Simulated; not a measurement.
# Tl4O8, a composed functional: a self-consistent calculation at fixed positions

Program: an electronic-structure code (development build), plane waves with its own PAW datasets. The cell is a known structure type with other elements put in, at an estimated volume. It was generated, and needn't be a real material.

## Input

Lengths are in Å, energies in eV and positions fractional. Keys for the starting density, mixing and convergence are left out.

```yaml
crystal:
  lattice:
    - [0.0, 4.981833, 0.0]
    - [6.018888, -2.490917, 0.0]
    - [1.659949, 0.0, -5.158378]
  atoms:
    - { symbol: Tl, position: [0.5, 0.5, 0.0] }
    - { symbol: Tl, position: [0.0, 0.5, 0.5] }
    - { symbol: Tl, position: [0.268, 0.0, 0.75] }
    - { symbol: Tl, position: [0.732, 0.0, 0.25] }
    - { symbol: O, position: [0.2417, 0.3574, 0.348] }
    - { symbol: O, position: [0.8843, 0.6426, 0.152] }
    - { symbol: O, position: [0.7583, 0.6426, 0.652] }
    - { symbol: O, position: [0.1157, 0.3574, 0.848] }
    - { symbol: O, position: [0.5093, 0.1866, 0.027] }
    - { symbol: O, position: [0.3227, 0.8134, 0.473] }
    - { symbol: O, position: [0.4907, 0.8134, 0.973] }
    - { symbol: O, position: [0.6773, 0.1866, 0.527] }
kpoints:
  mp_grid: { grid: [4, 3, 4], shift: [0.5, 0.5, 0.0] }
magnetization:
  spin_polarized: false
scf:
  occupations: { method: fermi_dirac }
  lower_state_search: "off"
hamiltonian:
  pseudopotentials: { kind: paw }
  xc: { exchange: r2scan, correlation: pbe }
basis:
  ecutwfc: 500
```

## Result

- Free energy: -50354.5059 eV per cell, -4196.2088 eV per atom (its zero depends on the PAW datasets)
- Energy extrapolated to zero smearing: -50354.4156 eV per cell
- Valence electrons: 100
- k-points at the start of the run: 24
- Spin: not polarised

Electrons near each atom are the smooth valence density's integral over a sphere (radii in Å: Tl 1.40, O 0.95). The spheres may overlap, only waves up to 11 Å⁻¹ are summed, and the values aren't ionic charges.

| Atom | Electrons |
|---|---|
| Tl 1 | 11.89 |
| Tl 2 | 11.89 |
| Tl 3 | 11.22 |
| Tl 4 | 11.22 |
| O 5 | 5.61 |
| O 6 | 5.62 |
| O 7 | 5.61 |
| O 8 | 5.62 |
| O 9 | 5.68 |
| O 10 | 5.68 |
| O 11 | 5.68 |
| O 12 | 5.68 |

Long-wave Fourier components of the smooth valence density, as its integral over the cell times exp(-iG·r), in electrons:

| h k l | d, Å | Re | Im |
|---|---|---|---|
| 0 1 0 | 5.729 | -5.29 | 0.00 |
| 1 0 0 | 4.569 | -9.03 | 0.00 |
| 1 -1 0 | 4.569 | -9.03 | 0.00 |
| 1 -1 -1 | 3.648 | 5.53 | 0.00 |
| 1 0 1 | 3.648 | -5.53 | 0.00 |
| 1 0 -1 | 3.230 | -26.6 | 0.00 |
| 1 -1 1 | 3.230 | 26.6 | 0.00 |
| 1 -2 0 | 3.031 | -14.8 | 0.00 |
| 1 1 0 | 3.031 | -14.8 | 0.00 |
| 1 1 1 | 2.945 | 22.8 | 0.00 |
| 1 -2 -1 | 2.945 | -22.8 | 0.00 |
| 0 2 0 | 2.865 | 10.0 | 0.00 |
| 0 1 2 | 2.679 | -7.68 | 0.00 |
| 0 0 2 | 2.579 | 9.56 | 0.00 |

This state isn't known to be the ground state.
